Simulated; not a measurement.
# Pd2YbSi2, PBE: a self-consistent calculation at fixed positions

Program: an electronic-structure code (development build), plane waves with its own PAW datasets. The cell matches entry 1539165 of the Crystallography Open Database, at 1.011 times its volume per atom.

## Input

Lengths are in Å, energies in eV and positions fractional. Keys for the starting density, mixing and convergence are left out.

```yaml
crystal:
  lattice:
    - [-2.05246604, 2.05246604, 4.94498786]
    - [2.05246604, -2.05246604, 4.94498786]
    - [2.05246604, 2.05246604, -4.94498786]
  atoms:
    - { symbol: Pd, position: [0.75, 0.25, 0.5], spin: 1.0 }
    - { symbol: Pd, position: [0.25, 0.75, 0.5], spin: 1.0 }
    - { symbol: Yb, position: [0.0, 0.0, 0.0], spin: 1.0 }
    - { symbol: Si, position: [0.375, 0.375, 0.0] }
    - { symbol: Si, position: [0.625, 0.625, 0.0] }
kpoints:
  mp_grid: { grid: [5, 5, 6], shift: [0.0, 0.0, 0.0] }
magnetization:
  spin_polarized: true
scf:
  occupations: { method: fermi_dirac, width: 0.0105 }
hamiltonian:
  pseudopotentials: { kind: paw }
  xc: pbe
basis:
  ecutwfc: 420
```

## Result

- Free energy: -29016.3362 eV per cell, -5803.2672 eV per atom (its zero depends on the PAW datasets)
- Energy extrapolated to zero smearing: -29016.3354 eV per cell
- Valence electrons: 68
- k-points at the start of the run: 48
- Spin: collinear, with every site's spin moment under 0.01 μB

Electrons near each atom are the smooth valence density's integral over a sphere (radii in Å: Pd 1.40, Yb 1.40, Si 1.40). The spheres may overlap, only waves up to 11 Å⁻¹ are summed, and the values aren't ionic charges.

| Atom | Electrons |
|---|---|
| Pd 1 | 17.68 |
| Pd 2 | 17.68 |
| Yb 3 | 22.03 |
| Si 4 | 3.79 |
| Si 5 | 3.79 |

Long-wave Fourier components of the smooth valence density, as its integral over the cell times exp(-iG·r), in electrons:

| h k l | d, Å | Re | Im |
|---|---|---|---|
| 1 1 -1 | 4.945 | -9.93 | 0.00 |
| 0 1 0 | 3.791 | 15.9 | 0.00 |
| 0 1 -1 | 3.791 | 15.9 | 0.00 |
| 1 0 0 | 3.791 | 15.9 | 0.00 |
| 1 0 -1 | 3.791 | 15.9 | 0.00 |
| 0 0 1 | 2.903 | -4.65 | 0.00 |
| 1 -1 0 | 2.903 | -4.66 | 0.00 |
| 1 2 -1 | 2.570 | 15.7 | 0.00 |
| 1 2 -2 | 2.570 | 15.7 | 0.00 |
| 2 1 -2 | 2.570 | 15.7 | 0.00 |
| 2 1 -1 | 2.570 | 15.7 | 0.00 |
| 0 2 -1 | 2.503 | 34.2 | 0.00 |
| 1 1 0 | 2.503 | 34.2 | 0.00 |
| 2 0 -1 | 2.503 | 34.2 | 0.00 |

This state isn't known to be the ground state.
